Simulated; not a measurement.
# Rh4Mg4Pr4, r2SCAN: a self-consistent calculation at fixed positions

Program: an electronic-structure code (development build), plane waves with its own PAW datasets. The cell matches entry 1536907 of the Crystallography Open Database, at 0.974 times its volume per atom.

## Input

Lengths are in Å, energies in eV and positions fractional. Keys for the starting density, mixing and convergence are left out.

```yaml
crystal:
  lattice:
    - [7.152525, 0.0, 0.0]
    - [0.0, 4.123094, 0.0]
    - [0.0, 0.0, 8.617978]
  atoms:
    - { symbol: Rh, position: [0.2516, 0.25, 0.3715] }
    - { symbol: Rh, position: [0.2484, 0.75, 0.8715] }
    - { symbol: Rh, position: [0.7516, 0.25, 0.1285] }
    - { symbol: Rh, position: [0.7484, 0.75, 0.6285] }
    - { symbol: Mg, position: [0.1349, 0.25, 0.0564] }
    - { symbol: Mg, position: [0.3651, 0.75, 0.5564] }
    - { symbol: Mg, position: [0.6349, 0.25, 0.4436] }
    - { symbol: Mg, position: [0.8651, 0.75, 0.9436] }
    - { symbol: Pr, position: [0.0366, 0.25, 0.6788] }
    - { symbol: Pr, position: [0.4634, 0.75, 0.1788] }
    - { symbol: Pr, position: [0.5366, 0.25, 0.8212] }
    - { symbol: Pr, position: [0.9634, 0.75, 0.3212] }
kpoints:
  mp_grid: { grid: [3, 5, 2], shift: [0.5, 0.0, 0.0] }
magnetization:
  spin_polarized: false
scf:
  occupations: { method: fermi_dirac }
  lower_state_search: standard
hamiltonian:
  pseudopotentials: { kind: paw }
  xc: r2scan
basis:
  ecutwfc: 500
```

## Result

- Free energy: -61163.6262 eV per cell, -5096.9688 eV per atom (its zero depends on the PAW datasets)
- Energy extrapolated to zero smearing: -61162.9730 eV per cell
- Valence electrons: 160
- k-points at the start of the run: 12
- Spin: not polarised

Electrons near each atom are the smooth valence density's integral over a sphere (radii in Å: Rh 1.40, Mg 1.40, Pr 1.40). The spheres may overlap, only waves up to 11 Å⁻¹ are summed, and the values aren't ionic charges.

| Atom | Electrons |
|---|---|
| Rh 1 | 16.33 |
| Rh 2 | 16.33 |
| Rh 3 | 16.33 |
| Rh 4 | 16.33 |
| Mg 5 | 9.14 |
| Mg 6 | 9.14 |
| Mg 7 | 9.14 |
| Mg 8 | 9.14 |
| Pr 9 | 10.46 |
| Pr 10 | 10.46 |
| Pr 11 | 10.46 |
| Pr 12 | 10.46 |

Long-wave Fourier components of the smooth valence density, as its integral over the cell times exp(-iG·r), in electrons:

| h k l | d, Å | Re | Im |
|---|---|---|---|
| 1 0 1 | 5.504 | 5.76 | 0.00 |
| 1 0 -1 | 5.504 | 5.76 | 0.00 |
| 0 0 2 | 4.309 | 1.72 | 0.00 |
| 0 1 1 | 3.719 | -21.1 | 0.00 |
| 0 1 -1 | 3.719 | 21.1 | 0.00 |
| 1 0 2 | 3.691 | 29.7 | 0.00 |
| 1 0 -2 | 3.691 | -29.7 | 0.00 |
| 2 0 0 | 3.576 | -28.1 | 0.00 |
| 2 0 1 | 3.303 | 0.50 | 0.00 |
| 2 0 -1 | 3.303 | -0.50 | 0.00 |
| 1 1 1 | 3.300 | 13.7 | 0.00 |
| 1 1 -1 | 3.300 | 13.7 | 0.00 |
| 1 -1 1 | 3.300 | -13.7 | 0.00 |
| 1 -1 -1 | 3.300 | -13.7 | 0.00 |

This state isn't known to be the ground state.
